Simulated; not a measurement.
# Ni2SmAl3, PBE: a self-consistent calculation at fixed positions

Program: an electronic-structure code (development build), plane waves with its own PAW datasets. The cell is a known structure type with other elements put in, then strained and with its atoms displaced. It was generated, and needn't be a real material.

## Input

Lengths are in Å, energies in eV and positions fractional. Keys for the starting density, mixing and convergence are left out.

```yaml
crystal:
  lattice:
    - [2.580789, 4.665555, -0.090789]
    - [-2.517635, 4.629093, -0.104004]
    - [0.010252, -0.087254, 3.916746]
  atoms:
    - { symbol: Ni, position: [0.331618, 0.333632, 0.983975] }
    - { symbol: Ni, position: [0.66736, 0.669084, 0.99525] }
    - { symbol: Sm, position: [0.993701, 0.993194, 0.980666] }
    - { symbol: Al, position: [0.508543, 0.480038, 0.484385] }
    - { symbol: Al, position: [0.508522, 0.991712, 0.500643] }
    - { symbol: Al, position: [0.007012, 0.490582, 0.486056] }
kpoints:
  mp_grid: { grid: [4, 4, 5], shift: [0.5, 0.5, 0.0] }
magnetization:
  spin_polarized: false
scf:
  occupations: { method: fermi_dirac }
  lower_state_search: "off"
hamiltonian:
  pseudopotentials: { kind: paw }
  xc: pbe
basis:
  ecutwfc: 420
```

## Result

- Free energy: -21535.3607 eV per cell, -3589.2268 eV per atom (its zero depends on the PAW datasets)
- Energy extrapolated to zero smearing: -21534.9729 eV per cell
- Valence electrons: 61
- k-points at the start of the run: 40
- Spin: not polarised

Electrons near each atom are the smooth valence density's integral over a sphere (radii in Å: Ni 1.38, Sm 1.40, Al 1.40). The spheres may overlap, only waves up to 11 Å⁻¹ are summed, and the values aren't ionic charges.

| Atom | Electrons |
|---|---|
| Ni 1 | 17.92 |
| Ni 2 | 17.87 |
| Sm 3 | 13.78 |
| Al 4 | 2.46 |
| Al 5 | 2.56 |
| Al 6 | 2.54 |

Long-wave Fourier components of the smooth valence density, as its integral over the cell times exp(-iG·r), in electrons:

| h k l | d, Å | Re | Im |
|---|---|---|---|
| 1 1 0 | 4.644 | -5.94 | 1.18 |
| 1 0 0 | 4.496 | -5.31 | 0.53 |
| 0 1 0 | 4.443 | -5.33 | 0.43 |
| 0 0 1 | 3.914 | 37.5 | 3.08 |
| 1 1 -1 | 3.059 | -3.83 | 0.56 |
| 1 0 -1 | 2.976 | -5.17 | 0.14 |
| 0 1 -1 | 2.975 | -5.18 | 0.36 |
| 1 1 1 | 2.931 | -5.85 | 0.79 |
| 1 0 1 | 2.929 | -3.62 | 0.46 |
| 0 1 1 | 2.900 | -3.72 | 0.83 |
| 2 1 0 | 2.663 | 32.8 | 0.85 |
| 1 2 0 | 2.630 | 32.6 | 0.51 |
| 1 -1 0 | 2.549 | 31.9 | 0.29 |
| 2 2 0 | 2.322 | -4.76 | 1.18 |

This state isn't known to be the ground state.
